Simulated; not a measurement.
# Ni2Lu4Ru4, r2SCAN: a self-consistent calculation at fixed positions

Program: an electronic-structure code (development build), plane waves with its own PAW datasets. The cell is a known structure type with other elements put in, then strained and with its atoms displaced. It was generated, and needn't be a real material.

## Input

Lengths are in Å, energies in eV and positions fractional. Keys for the starting density, mixing and convergence are left out.

```yaml
crystal:
  lattice:
    - [3.844037, 0.002799, -0.003949]
    - [-1.919595, 3.323506, 0.001715]
    - [-0.013289, -0.001009, 12.915367]
  atoms:
    - { symbol: Ni, position: [0.00286, 0.986113, 0.252785] }
    - { symbol: Ni, position: [0.016238, 0.008073, 0.748082] }
    - { symbol: Lu, position: [0.330047, 0.663568, 0.617183] }
    - { symbol: Lu, position: [0.660246, 0.339848, 0.116681] }
    - { symbol: Lu, position: [0.356017, 0.703772, 0.879825] }
    - { symbol: Lu, position: [0.673794, 0.339937, 0.383209] }
    - { symbol: Ru, position: [0.010135, 0.997037, 0.995537] }
    - { symbol: Ru, position: [0.009013, 0.988748, 0.505276] }
    - { symbol: Ru, position: [0.344941, 0.661133, 0.243394] }
    - { symbol: Ru, position: [0.628647, 0.327639, 0.753643] }
kpoints:
  mp_grid: { grid: [5, 5, 2], shift: [0.5, 0.0, 0.5] }
magnetization:
  spin_polarized: false
scf:
  occupations: { method: fermi_dirac }
  lower_state_search: "off"
hamiltonian:
  pseudopotentials: { kind: paw }
  xc: r2scan
basis:
  ecutwfc: 500
```

## Result

- Free energy: -94226.1013 eV per cell, -9422.6101 eV per atom (its zero depends on the PAW datasets)
- Energy extrapolated to zero smearing: -94225.9133 eV per cell
- Valence electrons: 200
- k-points at the start of the run: 25
- Spin: not polarised

Electrons near each atom are the smooth valence density's integral over a sphere (radii in Å: Ni 1.38, Lu 1.40, Ru 1.40). The spheres may overlap, only waves up to 11 Å⁻¹ are summed, and the values aren't ionic charges.

| Atom | Electrons |
|---|---|
| Ni 1 | 18.59 |
| Ni 2 | 18.75 |
| Lu 3 | 23.25 |
| Lu 4 | 23.21 |
| Lu 5 | 23.30 |
| Lu 6 | 23.16 |
| Ru 7 | 15.37 |
| Ru 8 | 15.42 |
| Ru 9 | 15.78 |
| Ru 10 | 15.90 |

Long-wave Fourier components of the smooth valence density, as its integral over the cell times exp(-iG·r), in electrons:

| h k l | d, Å | Re | Im |
|---|---|---|---|
| 0 0 1 | 12.915 | 0.18 | 1.40 |
| 0 0 2 | 6.458 | -25.3 | -0.42 |
| 0 0 3 | 4.305 | -1.87 | 1.34 |
| 1 0 0 | 3.330 | -1.86 | -2.83 |
| 1 -1 0 | 3.326 | 5.32 | -6.38 |
| 0 1 0 | 3.325 | 4.92 | 3.40 |
| 0 0 4 | 3.229 | -1.33 | -1.15 |
| 1 0 -1 | 3.226 | -29.7 | 2.84 |
| 1 0 1 | 3.223 | 22.7 | -1.66 |
| 1 -1 -1 | 3.222 | 22.6 | -0.36 |
| 0 1 -1 | 3.220 | 24.9 | -3.69 |
| 0 1 1 | 3.220 | -20.1 | 5.15 |
| 1 -1 1 | 3.220 | -23.6 | -1.04 |
| 1 0 -2 | 2.962 | 4.24 | 3.12 |

This state isn't known to be the ground state.
